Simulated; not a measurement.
# ScS2Rb, a composed functional +U: a self-consistent calculation at fixed positions

Program: an electronic-structure code (development build), plane waves with its own PAW datasets. The cell is a known structure type with other elements put in, at an estimated volume. It was generated, and needn't be a real material.

## Input

Lengths are in Å, energies in eV and positions fractional. Keys for the starting density, mixing and convergence are left out.

```yaml
crystal:
  lattice:
    - [1.958347, 3.391952, 0.0]
    - [-1.958347, 3.391952, 0.0]
    - [0.0, -2.261301, 7.387747]
  atoms:
    - { symbol: Sc, position: [0.5, 0.5, 0.5] }
    - { symbol: S, position: [0.2309, 0.2309, 0.6927] }
    - { symbol: S, position: [0.7691, 0.7691, 0.3073] }
    - { symbol: Rb, position: [0.0, 0.0, 0.0] }
kpoints:
  mp_grid: { grid: [5, 5, 3], shift: [0.0, 0.0, 0.0] }
magnetization:
  spin_polarized: false
scf:
  occupations: { method: tetrahedron }
  lower_state_search: "off"
hamiltonian:
  pseudopotentials: { kind: paw }
  xc: { exchange: r2scan, correlation: pbe }
  hubbard:
    projectors: all-electron-ortho-atomic
    sites: [{ species: Sc, l: d, u_eff: 7.94 }]
basis:
  ecutwfc: 500
```

## Result

- Free energy: -7234.0928 eV per cell, -1808.5232 eV per atom (its zero depends on the PAW datasets)
- Valence electrons: 32
- k-points at the start of the run: 24
- Spin: not polarised

Electrons near each atom are the smooth valence density's integral over a sphere (radii in Å: Sc 1.40, S 1.32, Rb 1.40). The spheres may overlap, only waves up to 11 Å⁻¹ are summed, and the values aren't ionic charges.

| Atom | Electrons |
|---|---|
| Sc 1 | 9.12 |
| S 2 | 5.50 |
| S 3 | 5.50 |
| Rb 4 | 7.52 |

Eigenvalues of the Hubbard occupation matrices (for one spin):

- Sc 1 3d: 0.04 0.04 0.04 0.20 0.20

Long-wave Fourier components of the smooth valence density, as its integral over the cell times exp(-iG·r), in electrons:

| h k l | d, Å | Re | Im |
|---|---|---|---|
| 0 0 1 | 7.388 | -5.73 | 0.00 |
| 0 0 2 | 3.694 | 6.75 | 0.00 |
| 1 0 0 | 3.353 | -1.04 | 0.00 |
| 0 1 0 | 3.353 | -1.04 | 0.00 |
| 1 1 -1 | 3.353 | -1.04 | 0.00 |
| 1 0 -1 | 3.243 | 5.01 | 0.00 |
| 0 1 -1 | 3.243 | 5.01 | 0.00 |
| 1 1 0 | 3.243 | 5.01 | 0.00 |
| 1 0 1 | 2.893 | 14.5 | 0.00 |
| 0 1 1 | 2.893 | 14.5 | 0.00 |
| 1 1 -2 | 2.893 | 14.5 | 0.00 |
| 1 0 -2 | 2.694 | 0.52 | 0.00 |
| 0 1 -2 | 2.694 | 0.52 | 0.00 |
| 1 1 1 | 2.694 | 0.52 | 0.00 |

This state isn't known to be the ground state.
